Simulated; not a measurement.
# Pb3Sc, r2SCAN: a self-consistent calculation at fixed positions

Program: an electronic-structure code (development build), plane waves with its own PAW datasets. The cell is a known structure type with other elements put in, then strained and with its atoms displaced. It was generated, and needn't be a real material.

## Input

Lengths are in Å, energies in eV and positions fractional. Keys for the starting density, mixing and convergence are left out.

```yaml
crystal:
  lattice:
    - [4.707057, 0.186601, -0.033651]
    - [0.186601, 4.512663, -0.076848]
    - [-0.033651, -0.076848, 4.625824]
  atoms:
    - { symbol: Pb, position: [0.870126, 0.535727, 0.527181] }
    - { symbol: Pb, position: [0.45254, 0.067209, 0.403383] }
    - { symbol: Pb, position: [0.468573, 0.443317, 0.066893] }
    - { symbol: Sc, position: [0.982973, 0.035107, 0.927751] }
kpoints:
  mp_grid: { grid: [4, 4, 4], shift: [0.5, 0.5, 0.0] }
magnetization:
  spin_polarized: false
scf:
  occupations: { method: fermi_dirac }
  lower_state_search: "off"
hamiltonian:
  pseudopotentials: { kind: paw }
  xc: r2scan
basis:
  ecutwfc: 500
```

## Result

- Free energy: -37900.4002 eV per cell, -9475.1000 eV per atom (its zero depends on the PAW datasets)
- Energy extrapolated to zero smearing: -37900.3572 eV per cell
- Valence electrons: 53
- k-points at the start of the run: 32
- Spin: not polarised

Electrons near each atom are the smooth valence density's integral over a sphere (radii in Å: Pb 1.40, Sc 1.40). The spheres may overlap, only waves up to 11 Å⁻¹ are summed, and the values aren't ionic charges.

| Atom | Electrons |
|---|---|
| Pb 1 | 12.22 |
| Pb 2 | 12.44 |
| Pb 3 | 12.48 |
| Sc 4 | 9.46 |

Long-wave Fourier components of the smooth valence density, as its integral over the cell times exp(-iG·r), in electrons:

| h k l | d, Å | Re | Im |
|---|---|---|---|
| 1 0 0 | 4.695 | -4.86 | 3.38 |
| 0 0 1 | 4.624 | -1.88 | -4.75 |
| 0 1 0 | 4.500 | -2.31 | -7.33 |
| 1 1 0 | 3.388 | -1.32 | -0.04 |
| 1 0 -1 | 3.315 | 2.92 | -16.5 |
| 0 1 -1 | 3.279 | 3.24 | -3.41 |
| 1 0 1 | 3.274 | -3.84 | 6.90 |
| 0 1 1 | 3.173 | -2.11 | -2.51 |
| 1 -1 0 | 3.125 | 3.93 | -11.0 |
| 1 1 -1 | 2.778 | 19.0 | 2.67 |
| 1 1 1 | 2.690 | 23.9 | 8.54 |
| 1 -1 1 | 2.607 | 14.8 | 11.5 |
| 1 -1 -1 | 2.572 | 19.9 | 7.52 |
| 2 0 0 | 2.348 | 14.1 | 11.8 |

This state isn't known to be the ground state.
